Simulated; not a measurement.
# Al2LuGe2, a composed functional: a self-consistent calculation at fixed positions

Program: an electronic-structure code (development build), plane waves with its own PAW datasets. The cell is a known structure type with other elements put in, at an estimated volume, with no exact symmetry. It was generated, and needn't be a real material.

## Input

Lengths are in Å, energies in eV and positions fractional. Keys for the starting density, mixing and convergence are left out.

```yaml
crystal:
  lattice:
    - [4.08959451, 0.00016943, 0.00045247]
    - [-2.04465025, 3.54194577, 0.0001784]
    - [0.00071858, 0.0007425, 6.50352017]
  atoms:
    - { symbol: Al, position: [0.314792, 0.694336, 0.612879] }
    - { symbol: Al, position: [0.684163, 0.318618, 0.362859] }
    - { symbol: Lu, position: [0.956449, 0.982844, 0.005738] }
    - { symbol: Ge, position: [0.288496, 0.672107, 0.237462] }
    - { symbol: Ge, position: [0.679512, 0.32928, 0.748801] }
kpoints:
  mp_grid: { grid: [5, 5, 3], shift: [0.0, 0.0, 0.0] }
magnetization:
  spin_polarized: false
scf:
  occupations: { method: fermi_dirac }
  lower_state_search: "off"
hamiltonian:
  pseudopotentials: { kind: paw }
  xc:
    exchange: { pbe: { weight: 1.0, kappa: 0.968, mu: 0.2433 } }
    correlation: pbesol
basis:
  ecutwfc: 420
```

## Result

- Free energy: -24501.2431 eV per cell, -4900.2486 eV per atom (its zero depends on the PAW datasets)
- Energy extrapolated to zero smearing: -24501.2161 eV per cell
- Valence electrons: 59
- k-points at the start of the run: 38
- Spin: not polarised

Electrons near each atom are the smooth valence density's integral over a sphere (radii in Å: Al 1.40, Lu 1.40, Ge 1.40). The spheres may overlap, only waves up to 11 Å⁻¹ are summed, and the values aren't ionic charges.

| Atom | Electrons |
|---|---|
| Al 1 | 2.30 |
| Al 2 | 2.37 |
| Lu 3 | 22.94 |
| Ge 4 | 13.46 |
| Ge 5 | 13.35 |

Long-wave Fourier components of the smooth valence density, as its integral over the cell times exp(-iG·r), in electrons:

| h k l | d, Å | Re | Im |
|---|---|---|---|
| 0 0 1 | 6.503 | 20.5 | -1.01 |
| 0 1 0 | 3.542 | 7.88 | 2.09 |
| 1 0 0 | 3.542 | 10.3 | 4.37 |
| 1 -1 0 | 3.542 | 3.03 | 1.56 |
| 0 0 2 | 3.252 | -2.42 | -3.07 |
| 1 0 1 | 3.111 | -0.70 | 1.49 |
| 0 1 1 | 3.111 | 34.2 | 1.91 |
| 1 -1 1 | 3.111 | 31.5 | 4.38 |
| 0 1 -1 | 3.110 | 0.56 | 3.25 |
| 1 -1 -1 | 3.110 | 3.17 | 2.54 |
| 1 0 -1 | 3.110 | 34.7 | 6.47 |
| 1 0 2 | 2.396 | 18.7 | 3.76 |
| 0 1 2 | 2.396 | 23.7 | 1.25 |
| 1 -1 2 | 2.395 | 26.6 | 3.67 |

This state isn't known to be the ground state.
